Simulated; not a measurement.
# Sb2Au2Eu2, PBE +U: a self-consistent calculation at fixed positions

Program: an electronic-structure code (development build), plane waves with its own PAW datasets. The cell matches entry 7209387 of the Crystallography Open Database, at 1.044 times its volume per atom.

## Input

Lengths are in Å, energies in eV and positions fractional. Keys for the starting density, mixing and convergence are left out.

```yaml
crystal:
  lattice:
    - [4.73694493, 0.0, 0.0]
    - [-2.36847246, 4.10231199, 0.0]
    - [0.0, 0.0, 8.60949125]
  atoms:
    - { symbol: Sb, position: [0.3333, 0.6667, 0.25] }
    - { symbol: Sb, position: [0.6666, 0.3333, 0.75] }
    - { symbol: Au, position: [0.3333, 0.6667, 0.75] }
    - { symbol: Au, position: [0.6666, 0.3333, 0.25] }
    - { symbol: Eu, position: [0.0, 0.0, 0.0], spin: 7, spin_axis: [1.0, 0.0, 0.0] }
    - { symbol: Eu, position: [0.0, 0.0, 0.5], spin: 7, spin_axis: [1.0, 0.0, 0.0] }
kpoints:
  mp_grid: { grid: [5, 5, 2], shift: [0.0, 0.0, 0.5] }
magnetization:
  noncollinear: true
  spin_orbit: false
scf:
  occupations: { method: fermi_dirac, width: 0.0387 }
hamiltonian:
  pseudopotentials: { kind: paw }
  xc: pbe
  hubbard:
    projectors: all-electron-ortho-atomic
    sites: [{ species: Eu, l: f, u_eff: 5.56 }]
basis:
  ecutwfc: 420
```

## Result

- Free energy: -56805.3520 eV per cell, -9467.5587 eV per atom (its zero depends on the PAW datasets)
- Energy extrapolated to zero smearing: -56805.3514 eV per cell
- Valence electrons: 102
- k-points at the start of the run: 13
- Spin: spinor wavefunctions
- Total spin moment of the cell: about (14.0, 0.0, 0.0) μB

Electrons near each atom are the smooth valence density's integral over a sphere (radii in Å: Sb 1.40, Au 1.40, Eu 1.40). The spheres may overlap, only waves up to 11 Å⁻¹ are summed, and the values aren't ionic charges. The spin moments are the program's own, under a smooth weight round each atom that overlaps its neighbours', so an atom can show some of a neighbour's spin and they needn't add up to the total.

| Atom | Electrons | Spin moment (x, y, z), μB |
|---|---|---|
| Sb 1 | 13.22 | -0.02, 0.00, 0.00 |
| Sb 2 | 13.22 | -0.02, 0.00, 0.00 |
| Au 3 | 17.89 | -0.01, 0.00, 0.00 |
| Au 4 | 17.89 | -0.01, 0.00, 0.00 |
| Eu 5 | 14.81 | 6.55, 0.00, 0.00 |
| Eu 6 | 14.81 | 6.55, 0.00, 0.00 |

Eigenvalues of the Hubbard occupation matrices (spin and orbital together):

- Eu 5 4f: 0.00 0.00 0.00 0.00 0.00 0.00 0.00 0.99 0.99 0.99 0.99 1.00 1.00 1.00
- Eu 6 4f: 0.00 0.00 0.00 0.00 0.00 0.00 0.00 0.99 0.99 0.99 0.99 1.00 1.00 1.00

Long-wave Fourier components of the smooth valence density, as its integral over the cell times exp(-iG·r), in electrons:

| h k l | d, Å | Re | Im |
|---|---|---|---|
| 0 0 2 | 4.305 | -27.3 | 0.00 |
| 1 -1 0 | 4.102 | -1.32 | -0.01 |
| 1 0 0 | 4.102 | -1.32 | -0.01 |
| 0 1 0 | 4.102 | -1.30 | 0.00 |
| 1 -1 1 | 3.703 | -5.73 | 0.00 |
| 1 -1 -1 | 3.703 | 5.73 | 0.00 |
| 1 0 1 | 3.703 | 5.73 | 0.00 |
| 1 0 -1 | 3.703 | -5.73 | 0.00 |
| 0 1 1 | 3.703 | -5.73 | 0.00 |
| 0 1 -1 | 3.703 | 5.73 | 0.00 |
| 1 0 2 | 2.970 | 39.8 | 0.01 |
| 1 0 -2 | 2.970 | 39.8 | 0.01 |
| 1 -1 2 | 2.970 | 39.8 | 0.01 |
| 1 -1 -2 | 2.970 | 39.8 | 0.01 |

This state isn't known to be the ground state.
